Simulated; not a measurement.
# Al2Ag2, PBE: a self-consistent calculation at fixed positions

Program: an electronic-structure code (development build), plane waves with its own PAW datasets. The cell matches entry 1546733 of the Crystallography Open Database, at 1.047 times its volume per atom.

## Input

Lengths are in Å, energies in eV and positions fractional. Keys for the starting density, mixing and convergence are left out.

```yaml
crystal:
  lattice:
    - [3.021167, 0.0, 0.0]
    - [-1.510584, 2.616421, 0.0]
    - [-1.510584, 0.87214, 9.099029]
  atoms:
    - { symbol: Al, position: [0.37457, 0.62543, 0.12371] }
    - { symbol: Al, position: [0.62543, 0.37457, 0.87629] }
    - { symbol: Ag, position: [0.8782, 0.1218, 0.6346] }
    - { symbol: Ag, position: [0.1218, 0.8782, 0.3654] }
kpoints:
  mp_grid: { grid: [7, 7, 2], shift: [0.0, 0.0, 0.0] }
magnetization:
  spin_polarized: false
scf:
  occupations: { method: fermi_dirac }
  lower_state_search: "off"
hamiltonian:
  pseudopotentials: { kind: paw }
  xc: pbe
basis:
  ecutwfc: 420
```

## Result

- Free energy: -16256.3313 eV per cell, -4064.0828 eV per atom (its zero depends on the PAW datasets)
- Energy extrapolated to zero smearing: -16256.3152 eV per cell
- Valence electrons: 44
- k-points at the start of the run: 32
- Spin: not polarised

Electrons near each atom are the smooth valence density's integral over a sphere (radii in Å: Al 1.40, Ag 1.40). The spheres may overlap, only waves up to 11 Å⁻¹ are summed, and the values aren't ionic charges.

| Atom | Electrons |
|---|---|
| Al 1 | 2.01 |
| Al 2 | 2.01 |
| Ag 3 | 18.05 |
| Ag 4 | 18.05 |

Long-wave Fourier components of the smooth valence density, as its integral over the cell times exp(-iG·r), in electrons:

| h k l | d, Å | Re | Im |
|---|---|---|---|
| 0 0 1 | 9.099 | -20.4 | 0.00 |
| 0 0 2 | 4.550 | -3.69 | 0.00 |
| 0 0 3 | 3.033 | 20.3 | 0.00 |
| 1 0 0 | 2.604 | 15.9 | 0.00 |
| 1 -1 -1 | 2.604 | 15.9 | 0.00 |
| 0 1 0 | 2.604 | 15.9 | 0.00 |
| 1 0 -1 | 2.570 | 0.91 | 0.00 |
| 1 -1 0 | 2.570 | 0.90 | 0.00 |
| 0 1 1 | 2.570 | 0.91 | 0.00 |
| 1 0 1 | 2.443 | -21.2 | 0.00 |
| 1 -1 -2 | 2.443 | -21.2 | 0.00 |
| 0 1 -1 | 2.443 | -21.2 | 0.00 |
| 1 0 -2 | 2.359 | -15.8 | 0.00 |
| 0 1 2 | 2.359 | -15.8 | 0.00 |

This state isn't known to be the ground state.
